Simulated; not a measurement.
# Pd3AgB2, r2SCAN: a self-consistent calculation at fixed positions

Program: an electronic-structure code (development build), plane waves with its own PAW datasets. The cell is a crystal's, with a point defect. It was generated, and needn't be a real material.

## Input

Lengths are in Å, energies in eV and positions fractional. Keys for the starting density, mixing and convergence are left out.

```yaml
crystal:
  lattice:
    - [4.878434, 0.018023, 0.000653]
    - [0.019695, 5.350276, -0.000671]
    - [0.000433, -0.000407, 3.258414]
  atoms:
    - { symbol: Pd, position: [0.253421, 0.348659, 0.98374] }
    - { symbol: Pd, position: [0.743924, 0.648212, 0.961916] }
    - { symbol: Pd, position: [0.743005, 0.140572, 0.475986] }
    - { symbol: Ag, position: [0.240926, 0.844132, 0.524012] }
    - { symbol: B, position: [0.998368, 0.990359, 0.002086] }
    - { symbol: B, position: [0.523805, 0.50041, 0.481022] }
kpoints:
  mp_grid: { grid: [4, 4, 6], shift: [0.5, 0.0, 0.0] }
magnetization:
  spin_polarized: false
scf:
  occupations: { method: fermi_dirac }
  lower_state_search: "off"
hamiltonian:
  pseudopotentials: { kind: paw }
  xc: r2scan
basis:
  ecutwfc: 500
```

## Result

- Free energy: -28874.0084 eV per cell, -4812.3347 eV per atom (its zero depends on the PAW datasets)
- Energy extrapolated to zero smearing: -28873.9829 eV per cell
- Valence electrons: 79
- k-points at the start of the run: 48
- Spin: not polarised

Electrons near each atom are the smooth valence density's integral over a sphere (radii in Å: Pd 1.40, Ag 1.40, B 1.15). The spheres may overlap, only waves up to 11 Å⁻¹ are summed, and the values aren't ionic charges.

| Atom | Electrons |
|---|---|
| Pd 1 | 17.29 |
| Pd 2 | 17.45 |
| Pd 3 | 17.35 |
| Ag 4 | 18.27 |
| B 5 | 2.88 |
| B 6 | 2.91 |

Long-wave Fourier components of the smooth valence density, as its integral over the cell times exp(-iG·r), in electrons:

| h k l | d, Å | Re | Im |
|---|---|---|---|
| 0 1 0 | 5.350 | 0.74 | 1.61 |
| 1 0 0 | 4.878 | -0.63 | -0.59 |
| 1 1 0 | 3.618 | 4.49 | 1.09 |
| 1 -1 0 | 3.592 | 3.30 | -0.97 |
| 0 0 1 | 3.258 | -1.04 | 4.15 |
| 0 1 -1 | 2.783 | -19.8 | 0.46 |
| 0 1 1 | 2.783 | -27.7 | -3.79 |
| 1 0 1 | 2.710 | 3.21 | 0.68 |
| 1 0 -1 | 2.709 | -0.66 | 0.36 |
| 0 2 0 | 2.675 | -10.7 | 0.33 |
| 2 0 0 | 2.439 | -37.4 | -2.59 |
| 1 1 1 | 2.421 | -28.0 | -3.27 |
| 1 1 -1 | 2.421 | -33.2 | 1.42 |
| 1 -1 1 | 2.414 | 33.6 | 3.24 |

This state isn't known to be the ground state.
